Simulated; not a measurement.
# Nb2Br10, revPBE: a self-consistent calculation at fixed positions

Program: an electronic-structure code (development build), plane waves with its own PAW datasets. The cell matches entry 8102968 of the Crystallography Open Database, at 0.970 times its volume per atom.

## Input

Lengths are in Å, energies in eV and positions fractional. Keys for the starting density, mixing and convergence are left out.

```yaml
crystal:
  lattice:
    - [6.395807, 0.0, 0.0]
    - [-3.0685, 6.247031, 0.0]
    - [-0.14737, -3.485774, 8.822648]
  atoms:
    - { symbol: Nb, position: [0.89344, 0.77745, 0.27635] }
    - { symbol: Nb, position: [0.10656, 0.22255, 0.72365] }
    - { symbol: Br, position: [0.2479, 0.18731, 0.45515] }
    - { symbol: Br, position: [0.7521, 0.81269, 0.54485] }
    - { symbol: Br, position: [0.12329, 0.61827, 0.35255] }
    - { symbol: Br, position: [0.87671, 0.38173, 0.64745] }
    - { symbol: Br, position: [0.69257, 0.99432, 0.25183] }
    - { symbol: Br, position: [0.30743, 0.00568, 0.74817] }
    - { symbol: Br, position: [0.54584, 0.41557, 0.16637] }
    - { symbol: Br, position: [0.45416, 0.58443, 0.83363] }
    - { symbol: Br, position: [0.07785, 0.81505, 0.06369] }
    - { symbol: Br, position: [0.92215, 0.18495, 0.93631] }
kpoints:
  mp_grid: { grid: [3, 3, 2], shift: [0.5, 0.5, 0.0] }
magnetization:
  spin_polarized: false
scf:
  occupations: { method: methfessel_paxton, width: 0.1867 }
  lower_state_search: "off"
hamiltonian:
  pseudopotentials: { kind: paw }
  xc: revpbe
basis:
  ecutwfc: 420
```

## Result

- Free energy: -37000.7906 eV per cell, -3083.3992 eV per atom (its zero depends on the PAW datasets)
- Energy extrapolated to zero smearing: -37000.7906 eV per cell
- Valence electrons: 96
- k-points at the start of the run: 10
- Spin: not polarised

Electrons near each atom are the smooth valence density's integral over a sphere (radii in Å: Nb 1.40, Br 1.40). The spheres may overlap, only waves up to 11 Å⁻¹ are summed, and the values aren't ionic charges.

| Atom | Electrons |
|---|---|
| Nb 1 | 11.42 |
| Nb 2 | 11.42 |
| Br 3 | 6.14 |
| Br 4 | 6.14 |
| Br 5 | 6.13 |
| Br 6 | 6.13 |
| Br 7 | 6.13 |
| Br 8 | 6.13 |
| Br 9 | 6.14 |
| Br 10 | 6.14 |
| Br 11 | 6.14 |
| Br 12 | 6.14 |

Long-wave Fourier components of the smooth valence density, as its integral over the cell times exp(-iG·r), in electrons:

| h k l | d, Å | Re | Im |
|---|---|---|---|
| 0 0 1 | 8.823 | -5.84 | 0.00 |
| 0 1 -1 | 5.962 | -24.0 | 0.00 |
| 0 1 0 | 5.810 | 5.60 | 0.00 |
| 1 0 0 | 5.641 | 19.5 | 0.00 |
| 1 -1 0 | 5.564 | 17.5 | 0.00 |
| 1 0 -1 | 5.212 | -17.7 | 0.00 |
| 1 -1 1 | 5.111 | -17.0 | 0.00 |
| 0 0 2 | 4.411 | -19.5 | 0.00 |
| 1 0 1 | 4.396 | 9.39 | 0.00 |
| 1 -1 -1 | 4.385 | 10.9 | 0.00 |
| 0 1 -2 | 4.371 | 4.35 | 0.00 |
| 0 1 1 | 4.196 | 18.8 | 0.00 |
| 1 0 -2 | 3.838 | -7.74 | 0.00 |
| 1 -1 2 | 3.781 | -9.69 | 0.00 |

This state isn't known to be the ground state.
